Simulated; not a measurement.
# Ba3O6Zn3, r2SCAN: a self-consistent calculation at fixed positions

Program: an electronic-structure code (development build), plane waves with its own PAW datasets. The cell is a slab in vacuum. It was generated, and needn't be a real material.

## Input

Lengths are in Å, energies in eV and positions fractional. Keys for the starting density, mixing and convergence are left out.

```yaml
crystal:
  lattice:
    - [8.874697, 0.0, 0.0]
    - [3.111256, -8.391491, 0.0]
    - [0.0, 0.0, 11.306093]
  atoms:
    - { symbol: Ba, position: [0.272826, 0.871213, 0.047925] }
    - { symbol: Ba, position: [0.602131, 0.007155, 0.205589] }
    - { symbol: Ba, position: [0.417591, 0.45851, 0.120116] }
    - { symbol: O, position: [0.710737, 0.129818, 0.002952] }
    - { symbol: O, position: [0.757387, 0.445787, 0.055372] }
    - { symbol: O, position: [0.320661, 0.194621, 0.059881] }
    - { symbol: O, position: [0.098184, 0.677854, 0.020861] }
    - { symbol: O, position: [0.15229, 0.452367, 0.231923] }
    - { symbol: O, position: [0.063055, 0.161998, 0.131667] }
    - { symbol: Zn, position: [0.079969, 0.697875, 0.205752] }
    - { symbol: Zn, position: [0.817016, 0.219003, 0.088196] }
    - { symbol: Zn, position: [0.665322, 0.62555, 0.007379] }
kpoints:
  mp_grid: { grid: [2, 2, 1], shift: [0.5, 0.5, 0.0] }
magnetization:
  spin_polarized: false
scf:
  occupations: { method: gaussian, width: 0.0584 }
  lower_state_search: "off"
hamiltonian:
  pseudopotentials: { kind: paw }
  xc: r2scan
basis:
  ecutwfc: 500
```

## Result

- Free energy: -31269.6826 eV per cell, -2605.8069 eV per atom (its zero depends on the PAW datasets)
- Energy extrapolated to zero smearing: -31269.6701 eV per cell
- Valence electrons: 102
- k-points at the start of the run: 2
- Spin: not polarised

Electrons near each atom are the smooth valence density's integral over a sphere (radii in Å: Ba 1.40, O 0.95, Zn 1.40). The spheres may overlap, only waves up to 11 Å⁻¹ are summed, and the values aren't ionic charges.

| Atom | Electrons |
|---|---|
| Ba 1 | 7.34 |
| Ba 2 | 7.27 |
| Ba 3 | 7.33 |
| O 4 | 5.55 |
| O 5 | 5.74 |
| O 6 | 5.31 |
| O 7 | 5.43 |
| O 8 | 5.37 |
| O 9 | 5.35 |
| Zn 10 | 11.09 |
| Zn 11 | 11.94 |
| Zn 12 | 12.03 |

Long-wave Fourier components of the smooth valence density, as its integral over the cell times exp(-iG·r), in electrons:

| h k l | d, Å | Re | Im |
|---|---|---|---|
| 0 0 1 | 11.306 | 70.5 | -50.5 |
| 0 1 0 | 8.392 | -8.44 | -2.52 |
| 1 0 0 | 8.321 | 4.42 | 2.75 |
| 1 1 0 | 7.315 | 10.2 | 5.59 |
| 0 1 1 | 6.738 | -8.26 | -0.50 |
| 0 1 -1 | 6.738 | -2.48 | -8.08 |
| 1 0 1 | 6.702 | -8.44 | 0.73 |
| 1 0 -1 | 6.702 | 5.37 | 16.9 |
| 1 1 1 | 6.142 | 26.1 | -8.83 |
| 1 1 -1 | 6.142 | 0.57 | -6.03 |
| 0 0 2 | 5.653 | 20.7 | -47.0 |
| 1 -1 0 | 5.090 | -15.5 | -2.37 |
| 0 1 2 | 4.688 | -12.4 | -2.13 |
| 0 1 -2 | 4.688 | 9.10 | -5.40 |

This state isn't known to be the ground state.
